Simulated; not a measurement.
# MoZrP2S7, PBE: a self-consistent calculation at fixed positions

Program: an electronic-structure code (development build), plane waves with its own PAW datasets. The cell is a known structure type with other elements put in, then strained and with its atoms displaced. It was generated, and needn't be a real material.

## Input

Lengths are in Å, energies in eV and positions fractional. Keys for the starting density, mixing and convergence are left out.

```yaml
crystal:
  lattice:
    - [4.045109, 4.683509, 0.018647]
    - [4.174293, -4.798269, -0.146784]
    - [0.939057, -0.119571, -5.830329]
  atoms:
    - { symbol: Mo, position: [0.511181, 0.550999, 0.025987] }
    - { symbol: Zr, position: [0.123226, 0.925801, 0.483095] }
    - { symbol: P, position: [0.027506, 0.365518, 0.918685] }
    - { symbol: P, position: [0.649796, 0.973683, 0.069112] }
    - { symbol: S, position: [0.8194, 0.431484, 0.775249] }
    - { symbol: S, position: [0.542393, 0.155387, 0.231033] }
    - { symbol: S, position: [0.544147, 0.850531, 0.821487] }
    - { symbol: S, position: [0.170603, 0.514428, 0.163175] }
    - { symbol: S, position: [0.331733, 0.366842, 0.670986] }
    - { symbol: S, position: [0.635882, 0.678549, 0.313091] }
    - { symbol: S, position: [0.973674, 0.048908, 0.004562] }
kpoints:
  mp_grid: { grid: [3, 3, 3], shift: [0.5, 0.0, 0.0] }
magnetization:
  spin_polarized: false
scf:
  occupations: { method: fermi_dirac }
  lower_state_search: "off"
hamiltonian:
  pseudopotentials: { kind: paw }
  xc: pbe
basis:
  ecutwfc: 420
```

## Result

- Free energy: -16958.6807 eV per cell, -1541.6982 eV per atom (its zero depends on the PAW datasets)
- Energy extrapolated to zero smearing: -16958.4801 eV per cell
- Valence electrons: 78
- k-points at the start of the run: 14
- Spin: not polarised

Electrons near each atom are the smooth valence density's integral over a sphere (radii in Å: Mo 1.40, Zr 1.40, P 1.39, S 1.32). The spheres may overlap, only waves up to 11 Å⁻¹ are summed, and the values aren't ionic charges.

| Atom | Electrons |
|---|---|
| Mo 1 | 13.48 |
| Zr 2 | 9.67 |
| P 3 | 6.35 |
| P 4 | 6.51 |
| S 5 | 6.00 |
| S 6 | 5.84 |
| S 7 | 6.01 |
| S 8 | 5.71 |
| S 9 | 5.24 |
| S 10 | 5.61 |
| S 11 | 5.83 |

Long-wave Fourier components of the smooth valence density, as its integral over the cell times exp(-iG·r), in electrons:

| h k l | d, Å | Re | Im |
|---|---|---|---|
| 0 1 0 | 6.219 | -5.99 | 3.43 |
| 1 0 0 | 6.090 | -9.41 | -0.56 |
| 0 0 1 | 5.812 | 15.3 | -2.82 |
| 1 -1 0 | 4.737 | 11.8 | 6.40 |
| 0 1 1 | 4.623 | -7.65 | -4.95 |
| 1 0 1 | 4.452 | -9.82 | 13.0 |
| 1 1 0 | 4.046 | 7.47 | -5.38 |
| 1 0 -1 | 3.995 | -9.68 | 4.11 |
| 0 1 -1 | 3.949 | -14.6 | 0.49 |
| 1 -1 -1 | 3.737 | 3.12 | 17.6 |
| 1 1 1 | 3.630 | 6.95 | -3.69 |
| 1 -1 1 | 3.610 | 1.71 | 14.0 |
| 0 2 0 | 3.110 | 14.5 | 3.02 |
| 1 1 -1 | 3.080 | -3.58 | 0.78 |

This state isn't known to be the ground state.
